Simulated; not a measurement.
# As2Rh2La2, PBE with spin-orbit coupling: a self-consistent calculation at fixed positions

Program: an electronic-structure code (development build), plane waves with its own PAW datasets. The cell matches entry 1532308 of the Crystallography Open Database, at 0.999 times its volume per atom.

## Input

Lengths are in Å, energies in eV and positions fractional. Keys for the starting density, mixing and convergence are left out.

```yaml
crystal:
  lattice:
    - [0.0, 4.186062, 0.0]
    - [4.186062, 0.0, 0.0]
    - [2.093031, 2.093031, -7.473325]
  atoms:
    - { symbol: As, position: [0.0, 0.0, 0.0] }
    - { symbol: As, position: [0.75, 0.25, 0.5] }
    - { symbol: Rh, position: [0.16511, 0.16511, 0.66978] }
    - { symbol: Rh, position: [0.91511, 0.41511, 0.16978] }
    - { symbol: La, position: [0.5808, 0.5808, 0.8384] }
    - { symbol: La, position: [0.3308, 0.8308, 0.3384] }
kpoints:
  mp_grid: { grid: [5, 5, 3], shift: [0.0, 0.0, 0.0] }
magnetization:
  noncollinear: true
  spin_orbit: true
scf:
  occupations: { method: fermi_dirac }
hamiltonian:
  pseudopotentials: { kind: paw_fr }
  xc: pbe
basis:
  ecutwfc: 420
```

## Result

- Free energy: -35039.6302 eV per cell, -5839.9384 eV per atom (its zero depends on the PAW datasets)
- Energy extrapolated to zero smearing: -35039.5700 eV per cell
- Valence electrons: 86
- k-points at the start of the run: 24
- Spin: spinor wavefunctions, with every site's spin moment under 0.01 μB

Electrons near each atom are the smooth valence density's integral over a sphere (radii in Å: As 1.40, Rh 1.40, La 1.40). The spheres may overlap, only waves up to 11 Å⁻¹ are summed, and the values aren't ionic charges.

| Atom | Electrons |
|---|---|
| As 1 | 14.41 |
| As 2 | 14.41 |
| Rh 3 | 16.44 |
| Rh 4 | 16.44 |
| La 5 | 8.22 |
| La 6 | 8.22 |

Long-wave Fourier components of the smooth valence density, as its integral over the cell times exp(-iG·r), in electrons:

| h k l | d, Å | Re | Im |
|---|---|---|---|
| 0 1 0 | 4.031 | 4.90 | -21.6 |
| 0 1 1 | 4.031 | 4.90 | 21.6 |
| 1 0 0 | 4.031 | 21.6 | 4.90 |
| 1 0 1 | 4.031 | 21.6 | -4.90 |
| 0 0 2 | 3.737 | 4.58 | -11.3 |
| 0 1 2 | 3.205 | -5.16 | -3.05 |
| 0 1 -1 | 3.205 | -5.16 | 3.05 |
| 1 0 2 | 3.205 | 3.05 | -5.16 |
| 1 0 -1 | 3.205 | 3.05 | 5.16 |
| 1 1 0 | 2.752 | 12.9 | -23.2 |
| 1 1 2 | 2.752 | 12.9 | 23.2 |
| 1 -1 1 | 2.752 | 12.9 | 23.2 |
| 1 -1 -1 | 2.752 | 12.9 | -23.2 |
| 0 1 3 | 2.433 | 23.9 | 5.52 |

This state isn't known to be the ground state.
